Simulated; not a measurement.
# Cu4Pb2O4, PBE +U: a self-consistent calculation at fixed positions

Program: an electronic-structure code (development build), plane waves with its own PAW datasets. The cell is strained, with displaced atoms. It was generated, and needn't be a real material.

## Input

Lengths are in Å, energies in eV and positions fractional. Keys for the starting density, mixing and convergence are left out.

```yaml
crystal:
  lattice:
    - [4.259208, 4.236926, 0.010645]
    - [4.231466, -4.209408, -0.030595]
    - [4.216475, -0.008389, -4.512909]
  atoms:
    - { symbol: Cu, position: [0.011294, 0.992129, 0.006232] }
    - { symbol: Cu, position: [0.982846, 0.023642, 0.494387] }
    - { symbol: Pb, position: [0.372373, 0.620555, 0.743723] }
    - { symbol: Pb, position: [0.618218, 0.384572, 0.236501] }
    - { symbol: O, position: [0.355936, 0.020238, 0.765882] }
    - { symbol: O, position: [0.990156, 0.646361, 0.694047] }
    - { symbol: O, position: [0.650529, 0.990133, 0.214367] }
    - { symbol: O, position: [0.002798, 0.344999, 0.28361] }
    - { symbol: Cu, position: [0.487513, 0.997733, 0.007282] }
    - { symbol: Cu, position: [0.989089, 0.508649, 0.495906] }
kpoints:
  mp_grid: { grid: [4, 4, 4], shift: [0.0, 0.0, 0.5] }
magnetization:
  spin_polarized: true
scf:
  occupations: { method: gaussian, width: 0.0438 }
hamiltonian:
  pseudopotentials: { kind: paw }
  xc: pbe
  hubbard:
    projectors: all-electron-ortho-atomic
    sites: [{ species: Cu, l: d, u_eff: 1.9 }]
basis:
  ecutwfc: 420
```

## Result

- Free energy: -52578.3753 eV per cell, -5257.8375 eV per atom (its zero depends on the PAW datasets)
- Energy extrapolated to zero smearing: -52578.3753 eV per cell
- Valence electrons: 128
- k-points at the start of the run: 32
- Spin: collinear, with every site's spin moment under 0.01 μB

Electrons near each atom are the smooth valence density's integral over a sphere (radii in Å: Cu 1.40, Pb 1.40, O 0.95). The spheres may overlap, only waves up to 11 Å⁻¹ are summed, and the values aren't ionic charges.

| Atom | Electrons |
|---|---|
| Cu 1 | 18.93 |
| Cu 2 | 19.26 |
| Pb 3 | 11.84 |
| Pb 4 | 11.85 |
| O 5 | 5.62 |
| O 6 | 5.63 |
| O 7 | 5.60 |
| O 8 | 5.72 |
| Cu 9 | 18.64 |
| Cu 10 | 18.95 |

Long-wave Fourier components of the smooth valence density, as the integral over the cell of the density times exp(-iG·r), in electrons:

| h k l | d, Å | Re | Im |
|---|---|---|---|
| 1 0 0 | 5.020 | 23.0 | 0.38 |
| 0 1 1 | 4.984 | 15.5 | -0.19 |
| 1 0 1 | 4.975 | -15.3 | -5.12 |
| 0 1 0 | 4.966 | 22.6 | -0.78 |
| 0 0 1 | 4.503 | -0.77 | -2.50 |
| 1 1 1 | 4.245 | 0.22 | -1.71 |
| 1 -1 0 | 4.223 | -10.6 | -0.86 |
| 1 -1 -1 | 3.095 | 1.42 | -3.99 |
| 1 1 0 | 3.095 | 3.68 | -2.24 |
| 1 1 2 | 3.083 | 0.94 | -1.94 |
| 1 -1 1 | 3.065 | 0.63 | -5.22 |
| 2 0 1 | 3.004 | -26.5 | -9.33 |
| 0 2 1 | 2.984 | 27.2 | 7.13 |
| 1 0 -1 | 2.696 | -46.0 | -2.72 |

This state isn't known to be the ground state.
